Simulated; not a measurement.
# O6Cu4Sr2, PBE +U: a self-consistent calculation at fixed positions

Program: an electronic-structure code (development build), plane waves with its own PAW datasets. The cell matches entry 4124613 of the Crystallography Open Database, at 1.025 times its volume per atom.

## Input

Lengths are in Å, energies in eV and positions fractional. Keys for the starting density, mixing and convergence are left out.

```yaml
crystal:
  lattice:
    - [3.9633923, 11.65729117, 0.0]
    - [1.98169615, -5.82864559, 0.0]
    - [0.0, 0.0, -3.52111107]
  atoms:
    - { symbol: O, position: [0.25, 0.5, 0.0] }
    - { symbol: O, position: [0.75, 0.5, 0.0] }
    - { symbol: Cu, position: [0.1671, 0.6658, 0.0], spin: 1.0 }
    - { symbol: Cu, position: [0.6671, 0.6658, 0.0], spin: 1.0 }
    - { symbol: Cu, position: [0.3329, 0.3342, 0.0], spin: 1.0 }
    - { symbol: Cu, position: [0.8329, 0.3342, 0.0], spin: -1.0 }
    - { symbol: O, position: [0.08495, 0.8301, 0.0] }
    - { symbol: O, position: [0.58495, 0.8301, 0.0] }
    - { symbol: O, position: [0.41505, 0.1699, 0.0] }
    - { symbol: O, position: [0.91505, 0.1699, 0.0] }
    - { symbol: Sr, position: [0.0, 0.0, 0.5] }
    - { symbol: Sr, position: [0.5, 0.0, 0.5] }
kpoints:
  mp_grid: { grid: [3, 5, 5], shift: [0.0, 0.0, 0.5] }
magnetization:
  spin_polarized: true
scf:
  occupations: { method: fermi_dirac }
hamiltonian:
  pseudopotentials: { kind: paw }
  xc: pbe
  hubbard:
    projectors: all-electron-ortho-atomic
    sites: [{ species: Cu, l: d, u_eff: 1.78 }]
total_charge: 1
basis:
  ecutwfc: 420
```

## Result

- Free energy: -37002.1689 eV per cell, -3083.5141 eV per atom (its zero depends on the PAW datasets)
- Energy extrapolated to zero smearing: -37002.1062 eV per cell
- Valence electrons: 131
- k-points at the start of the run: 24
- Spin: collinear
- Total spin moment of the cell: about 0.0 μB

Electrons near each atom are the smooth valence density's integral over a sphere (radii in Å: O 0.95, Cu 1.40, Sr 1.40). The spheres may overlap, only waves up to 11 Å⁻¹ are summed, and the values aren't ionic charges. The spin moments are the program's own, from other spheres that don't overlap.

| Atom | Electrons | Spin moment, μB |
|---|---|---|
| O 1 | 5.62 | 0.00 |
| O 2 | 5.62 | 0.00 |
| Cu 3 | 18.99 | -0.20 |
| Cu 4 | 18.99 | 0.20 |
| Cu 5 | 18.99 | 0.20 |
| Cu 6 | 18.99 | -0.20 |
| O 7 | 5.59 | -0.03 |
| O 8 | 5.59 | 0.03 |
| O 9 | 5.59 | 0.03 |
| O 10 | 5.59 | -0.03 |
| Sr 11 | 8.09 | 0.00 |
| Sr 12 | 8.09 | 0.00 |

Long-wave Fourier components of the smooth valence density, as its integral over the cell times exp(-iG·r), in electrons:

| h k l | d, Å | Re | Im |
|---|---|---|---|
| 2 -1 0 | 5.829 | -19.3 | 0.00 |
| 0 1 0 | 3.752 | -20.3 | 0.00 |
| 2 0 0 | 3.752 | -20.3 | 0.00 |
| 0 0 1 | 3.521 | 79.7 | 0.00 |
| 2 -1 1 | 3.014 | -38.1 | 0.00 |
| 2 -1 -1 | 3.014 | -38.1 | 0.00 |
| 4 -2 0 | 2.914 | -19.1 | 0.00 |
| 2 -2 0 | 2.775 | 38.6 | 0.00 |
| 4 -1 0 | 2.775 | 38.6 | 0.00 |
| 0 1 1 | 2.568 | -34.9 | 0.00 |
| 0 1 -1 | 2.568 | -34.9 | 0.00 |
| 2 0 1 | 2.568 | -34.9 | 0.00 |
| 2 0 -1 | 2.568 | -34.9 | 0.00 |
| 4 -2 1 | 2.245 | -30.7 | 0.00 |

This state isn't known to be the ground state.
